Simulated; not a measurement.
# Mn2USi2, a composed functional: a self-consistent calculation at fixed positions

Program: an electronic-structure code (development build), plane waves with its own PAW datasets. The cell is a known structure type with other elements put in, at an estimated volume. It was generated, and needn't be a real material.

## Input

Lengths are in Å, energies in eV and positions fractional. Keys for the starting density, mixing and convergence are left out.

```yaml
crystal:
  lattice:
    - [0.0, 4.08575243, 0.0]
    - [4.08575243, 0.0, 0.0]
    - [2.04287621, 2.04287621, -4.73735532]
  atoms:
    - { symbol: Mn, position: [0.75, 0.25, 0.5] }
    - { symbol: Mn, position: [0.25, 0.75, 0.5] }
    - { symbol: U, position: [0.0, 0.0, 0.0] }
    - { symbol: Si, position: [0.371, 0.371, 0.258] }
    - { symbol: Si, position: [0.629, 0.629, 0.742] }
kpoints:
  mp_grid: { grid: [5, 5, 4], shift: [0.5, 0.5, 0.0] }
magnetization:
  spin_polarized: false
scf:
  occupations: { method: gaussian, width: 0.2076 }
  lower_state_search: "off"
hamiltonian:
  pseudopotentials: { kind: paw }
  xc: { exchange: { b88: 0.49, rpw86: 0.51 }, correlation: lyp }
basis:
  ecutwfc: 420
```

## Result

- Free energy: -23266.4536 eV per cell, -4653.2907 eV per atom (its zero depends on the PAW datasets)
- Energy extrapolated to zero smearing: -23266.3383 eV per cell
- Valence electrons: 52
- k-points at the start of the run: 33
- Spin: not polarised

Electrons near each atom are the smooth valence density's integral over a sphere (radii in Å: Mn 1.40, U 1.40, Si 1.40). The spheres may overlap, only waves up to 11 Å⁻¹ are summed, and the values aren't ionic charges.

| Atom | Electrons |
|---|---|
| Mn 1 | 14.97 |
| Mn 2 | 14.97 |
| U 3 | 10.83 |
| Si 4 | 3.91 |
| Si 5 | 3.91 |

Long-wave Fourier components of the smooth valence density, as the integral over the cell of the density times exp(-iG·r), in electrons:

| h k l | d, Å | Re | Im |
|---|---|---|---|
| 0 0 1 | 4.737 | -16.7 | 0.00 |
| 0 1 1 | 3.752 | 4.91 | 0.00 |
| 1 0 1 | 3.752 | 4.91 | 0.00 |
| 0 1 0 | 3.752 | 4.91 | 0.00 |
| 1 0 0 | 3.752 | 4.91 | 0.00 |
| 1 1 1 | 2.889 | -13.4 | 0.00 |
| 1 -1 0 | 2.889 | -13.4 | 0.00 |
| 0 1 2 | 2.499 | 4.67 | 0.00 |
| 1 0 2 | 2.499 | 4.67 | 0.00 |
| 0 1 -1 | 2.499 | 4.67 | 0.00 |
| 1 0 -1 | 2.499 | 4.67 | 0.00 |
| 1 1 2 | 2.467 | 21.7 | 0.00 |
| 1 1 0 | 2.467 | 21.7 | 0.00 |
| 1 -1 1 | 2.467 | 21.7 | 0.00 |

This state isn't known to be the ground state. Spin polarisation was switched off, and a magnetic state may lie much lower.
